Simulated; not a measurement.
# AgAlS2, PBE: a self-consistent calculation at fixed positions

Program: an electronic-structure code (development build), plane waves with its own PAW datasets. The cell matches entry 7209296 of the Crystallography Open Database, at 1.002 times its volume per atom.

## Input

Lengths are in Å, energies in eV and positions fractional. Keys for the starting density, mixing and convergence are left out.

```yaml
crystal:
  lattice:
    - [3.50181, 0.0, 0.0]
    - [-1.750905, 3.032657, 0.0]
    - [0.0, 0.0, 6.843537]
  atoms:
    - { symbol: Ag, position: [0.3333, 0.6667, 0.545] }
    - { symbol: Al, position: [0.0, 0.0, 0.0] }
    - { symbol: S, position: [0.3333, 0.6667, 0.186] }
    - { symbol: S, position: [0.6667, 0.3333, 0.814] }
kpoints:
  mp_grid: { grid: [6, 6, 3], shift: [0.0, 0.0, 0.0] }
magnetization:
  spin_polarized: false
scf:
  occupations: { method: gaussian, width: 0.0195 }
  lower_state_search: "off"
hamiltonian:
  pseudopotentials: { kind: paw }
  xc: pbe
basis:
  ecutwfc: 420
```

## Result

- Free energy: -9934.8783 eV per cell, -2483.7196 eV per atom (its zero depends on the PAW datasets)
- Energy extrapolated to zero smearing: -9934.8783 eV per cell
- Valence electrons: 34
- k-points at the start of the run: 34
- Spin: not polarised

Electrons near each atom are the smooth valence density's integral over a sphere (radii in Å: Ag 1.40, Al 1.40, S 1.32). The spheres may overlap, only waves up to 11 Å⁻¹ are summed, and the values aren't ionic charges.

| Atom | Electrons |
|---|---|
| Ag 1 | 17.95 |
| Al 2 | 2.45 |
| S 3 | 5.51 |
| S 4 | 5.52 |

Long-wave Fourier components of the smooth valence density, as the integral over the cell of the density times exp(-iG·r), in electrons:

| h k l | d, Å | Re | Im |
|---|---|---|---|
| 0 0 1 | 6.843 | -10.5 | 4.80 |
| 0 0 2 | 3.422 | 7.91 | -7.39 |
| 0 1 0 | 3.033 | -8.57 | 11.0 |
| 1 0 0 | 3.033 | -8.57 | -11.0 |
| 1 -1 0 | 3.033 | -8.58 | 11.0 |
| 0 1 1 | 2.773 | 5.89 | -11.6 |
| 0 1 -1 | 2.773 | 4.33 | -8.23 |
| 1 0 1 | 2.773 | 4.33 | 8.23 |
| 1 0 -1 | 2.773 | 5.89 | 11.6 |
| 1 -1 1 | 2.773 | 5.89 | -11.6 |
| 1 -1 -1 | 2.773 | 4.34 | -8.22 |
| 0 0 3 | 2.281 | -9.19 | 7.39 |
| 0 1 2 | 2.270 | 3.04 | 9.85 |
| 0 1 -2 | 2.270 | -9.58 | 4.58 |

This state isn't known to be the ground state.
